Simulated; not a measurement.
# Ir2Nb6, r2SCAN: a self-consistent calculation at fixed positions

Program: an electronic-structure code (development build), plane waves with its own PAW datasets. The cell is strained, with displaced atoms. It was generated, and needn't be a real material.

## Input

Lengths are in Å, energies in eV and positions fractional. Keys for the starting density, mixing and convergence are left out.

```yaml
crystal:
  lattice:
    - [5.146243, -0.07409, 0.027918]
    - [-0.07409, 5.170641, 0.023681]
    - [0.027918, 0.023681, 5.151937]
  atoms:
    - { symbol: Ir, position: [0.007611, 0.011204, 0.992736] }
    - { symbol: Ir, position: [0.501506, 0.496892, 0.48178] }
    - { symbol: Nb, position: [0.257342, 0.995672, 0.503533] }
    - { symbol: Nb, position: [0.498902, 0.756717, 0.997153] }
    - { symbol: Nb, position: [0.750213, 0.006933, 0.493996] }
    - { symbol: Nb, position: [0.486319, 0.261975, 0.004833] }
    - { symbol: Nb, position: [0.004256, 0.489841, 0.756559] }
    - { symbol: Nb, position: [0.998544, 0.486475, 0.253157] }
kpoints:
  mp_grid: { grid: [4, 4, 4], shift: [0.5, 0.0, 0.5] }
magnetization:
  spin_polarized: false
scf:
  occupations: { method: cold, width: 0.1401 }
  lower_state_search: "off"
hamiltonian:
  pseudopotentials: { kind: paw }
  xc: r2scan
basis:
  ecutwfc: 500
```

## Result

- Free energy: -51282.7892 eV per cell, -6410.3486 eV per atom (its zero depends on the PAW datasets)
- Energy extrapolated to zero smearing: -51282.7920 eV per cell
- Valence electrons: 112
- k-points at the start of the run: 32
- Spin: not polarised

Electrons near each atom are the smooth valence density's integral over a sphere (radii in Å: Ir 1.40, Nb 1.40). The spheres may overlap, only waves up to 11 Å⁻¹ are summed, and the values aren't ionic charges.

| Atom | Electrons |
|---|---|
| Ir 1 | 16.12 |
| Ir 2 | 16.12 |
| Nb 3 | 11.51 |
| Nb 4 | 11.48 |
| Nb 5 | 11.50 |
| Nb 6 | 11.53 |
| Nb 7 | 11.50 |
| Nb 8 | 11.52 |

Long-wave Fourier components of the smooth valence density, as its integral over the cell times exp(-iG·r), in electrons:

| h k l | d, Å | Re | Im |
|---|---|---|---|
| 0 1 0 | 5.169 | -0.33 | -2.95 |
| 0 0 1 | 5.152 | 0.30 | -1.26 |
| 1 0 0 | 5.144 | -0.43 | -1.66 |
| 1 -1 0 | 3.700 | 7.10 | 1.44 |
| 0 1 1 | 3.666 | 5.92 | 1.33 |
| 1 0 1 | 3.660 | 8.35 | 0.52 |
| 0 1 -1 | 3.632 | 7.05 | -2.21 |
| 1 0 -1 | 3.620 | 6.71 | -3.42 |
| 1 1 0 | 3.595 | 6.78 | -2.34 |
| 1 -1 1 | 3.007 | 1.39 | -0.11 |
| 1 -1 -1 | 3.003 | 1.52 | 1.31 |
| 1 1 1 | 2.968 | -0.22 | -1.96 |
| 1 1 -1 | 2.929 | -1.02 | -0.52 |
| 0 2 0 | 2.584 | 28.2 | 1.94 |

This state isn't known to be the ground state.
